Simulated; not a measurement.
# Zn2GaTlTa4, PBE: a self-consistent calculation at fixed positions

Program: an electronic-structure code (development build), plane waves with its own PAW datasets. The cell is a known structure type with other elements put in, at an estimated volume. It was generated, and needn't be a real material.

## Input

Lengths are in Å, energies in eV and positions fractional. Keys for the starting density, mixing and convergence are left out.

```yaml
crystal:
  lattice:
    - [0.0, 5.428392, 0.0]
    - [5.428392, 0.0, 0.0]
    - [2.714196, 2.714196, -5.358596]
  atoms:
    - { symbol: Zn, position: [0.75, 0.25, 0.5] }
    - { symbol: Zn, position: [0.25, 0.75, 0.5] }
    - { symbol: Ga, position: [0.0, 0.0, 0.0] }
    - { symbol: Tl, position: [0.5, 0.5, 0.0] }
    - { symbol: Ta, position: [0.62745, 0.62745, 0.25288] }
    - { symbol: Ta, position: [0.37255, 0.88033, 0.74712] }
    - { symbol: Ta, position: [0.11967, 0.11967, 0.25288] }
    - { symbol: Ta, position: [0.88033, 0.37255, 0.74712] }
kpoints:
  mp_grid: { grid: [4, 4, 4], shift: [0.0, 0.0, 0.5] }
magnetization:
  spin_polarized: false
scf:
  occupations: { method: fermi_dirac, width: 0.0666 }
  lower_state_search: "off"
hamiltonian:
  pseudopotentials: { kind: paw }
  xc: pbe
basis:
  ecutwfc: 420
```

## Result

- Free energy: -61574.4956 eV per cell, -7696.8119 eV per atom (its zero depends on the PAW datasets)
- Energy extrapolated to zero smearing: -61574.4487 eV per cell
- Valence electrons: 102
- k-points at the start of the run: 11
- Spin: not polarised

Electrons near each atom are the smooth valence density's integral over a sphere (radii in Å: Zn 1.40, Ga 1.40, Tl 1.40, Ta 1.40). The spheres may overlap, only waves up to 11 Å⁻¹ are summed, and the values aren't ionic charges.

| Atom | Electrons |
|---|---|
| Zn 1 | 12.28 |
| Zn 2 | 12.28 |
| Ga 3 | 13.14 |
| Tl 4 | 12.35 |
| Ta 5 | 11.46 |
| Ta 6 | 11.46 |
| Ta 7 | 11.46 |
| Ta 8 | 11.46 |

Long-wave Fourier components of the smooth valence density, as its integral over the cell times exp(-iG·r), in electrons:

| h k l | d, Å | Re | Im |
|---|---|---|---|
| 0 0 1 | 5.359 | -0.05 | 0.00 |
| 0 1 0 | 4.843 | 1.89 | 0.00 |
| 0 1 1 | 4.843 | 1.89 | 0.00 |
| 1 0 0 | 4.843 | 1.89 | 0.00 |
| 1 0 1 | 4.843 | 1.89 | 0.00 |
| 1 1 1 | 3.838 | -0.12 | 0.00 |
| 1 -1 0 | 3.838 | -0.12 | 0.00 |
| 1 1 0 | 3.120 | 33.6 | -27.1 |
| 1 1 2 | 3.120 | 33.6 | 27.1 |
| 1 -1 1 | 3.120 | 33.6 | -27.1 |
| 1 -1 -1 | 3.120 | 33.6 | 27.1 |
| 0 1 2 | 2.984 | 1.84 | 0.00 |
| 0 1 -1 | 2.984 | 1.84 | 0.00 |
| 1 0 2 | 2.984 | 1.84 | 0.00 |

This state isn't known to be the ground state.
